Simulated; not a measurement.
# Hg2Sn2Cu4S8, PBE: a self-consistent calculation at fixed positions

Program: an electronic-structure code (development build), plane waves with its own PAW datasets. The cell matches entry 2312276 of the Crystallography Open Database, at 1.019 times its volume per atom.

## Input

Lengths are in Å, energies in eV and positions fractional. Keys for the starting density, mixing and convergence are left out.

```yaml
crystal:
  lattice:
    - [0.0, 5.61522671, 0.0]
    - [2.80761336, -2.80761336, 5.46447561]
    - [-5.61522671, 0.0, 10.92895123]
  atoms:
    - { symbol: Hg, position: [0.0, 0.0, 0.0] }
    - { symbol: Hg, position: [0.5, 0.0, 0.5] }
    - { symbol: Sn, position: [0.25, 0.5, 0.25] }
    - { symbol: Sn, position: [0.75, 0.5, 0.75] }
    - { symbol: Cu, position: [0.375, 0.75, 0.875] }
    - { symbol: Cu, position: [0.875, 0.75, 0.375] }
    - { symbol: Cu, position: [0.125, 0.25, 0.625] }
    - { symbol: Cu, position: [0.625, 0.25, 0.125] }
    - { symbol: S, position: [0.04191, 0.60342, 0.56151] }
    - { symbol: S, position: [0.54191, 0.60342, 0.06151] }
    - { symbol: S, position: [0.19829, 0.87698, 0.19829] }
    - { symbol: S, position: [0.69829, 0.87698, 0.69829] }
    - { symbol: S, position: [0.32131, 0.12302, 0.80171] }
    - { symbol: S, position: [0.82131, 0.12302, 0.30171] }
    - { symbol: S, position: [0.43849, 0.39658, 0.43849] }
    - { symbol: S, position: [0.93849, 0.39658, 0.93849] }
kpoints:
  mp_grid: { grid: [4, 4, 2], shift: [0.0, 0.0, 0.5] }
magnetization:
  spin_polarized: false
scf:
  occupations: { method: fermi_dirac }
hamiltonian:
  pseudopotentials: { kind: paw }
  xc: pbe
basis:
  ecutwfc: 420
```

## Result

- Free energy: -73397.1408 eV per cell, -4587.3213 eV per atom (its zero depends on the PAW datasets)
- Energy extrapolated to zero smearing: -73397.1320 eV per cell
- Valence electrons: 192
- k-points at the start of the run: 10
- Spin: not polarised

Electrons near each atom are the smooth valence density's integral over a sphere (radii in Å: Hg 1.40, Sn 1.40, Cu 1.40, S 1.32). The spheres may overlap, only waves up to 11 Å⁻¹ are summed, and the values aren't ionic charges.

| Atom | Electrons |
|---|---|
| Hg 1 | 18.58 |
| Hg 2 | 18.58 |
| Sn 3 | 12.33 |
| Sn 4 | 12.33 |
| Cu 5 | 18.63 |
| Cu 6 | 18.63 |
| Cu 7 | 18.63 |
| Cu 8 | 18.63 |
| S 9 | 5.41 |
| S 10 | 5.41 |
| S 11 | 5.41 |
| S 12 | 5.41 |
| S 13 | 5.41 |
| S 14 | 5.41 |
| S 15 | 5.41 |
| S 16 | 5.41 |

Long-wave Fourier components of the smooth valence density, as its integral over the cell times exp(-iG·r), in electrons:

| h k l | d, Å | Re | Im |
|---|---|---|---|
| 0 1 2 | 5.465 | -18.0 | 0.00 |
| 0 0 2 | 4.995 | 9.66 | 0.00 |
| 0 1 0 | 4.995 | 9.66 | 0.00 |
| 1 0 1 | 4.995 | 9.66 | 0.00 |
| 1 -1 -1 | 4.995 | 9.66 | 0.00 |
| 1 0 -1 | 3.971 | -14.9 | 0.00 |
| 1 -1 1 | 3.971 | -14.9 | 0.00 |
| 1 0 3 | 3.212 | 103 | 23.1 |
| 1 -1 -3 | 3.212 | 103 | 23.1 |
| 1 1 1 | 3.212 | 103 | -23.1 |
| 1 -2 -1 | 3.212 | 103 | -23.1 |
| 0 1 4 | 3.056 | 10.2 | 0.00 |
| 0 2 2 | 3.056 | 10.2 | 0.00 |
| 1 1 3 | 3.056 | 10.2 | 0.00 |

This state isn't known to be the ground state.
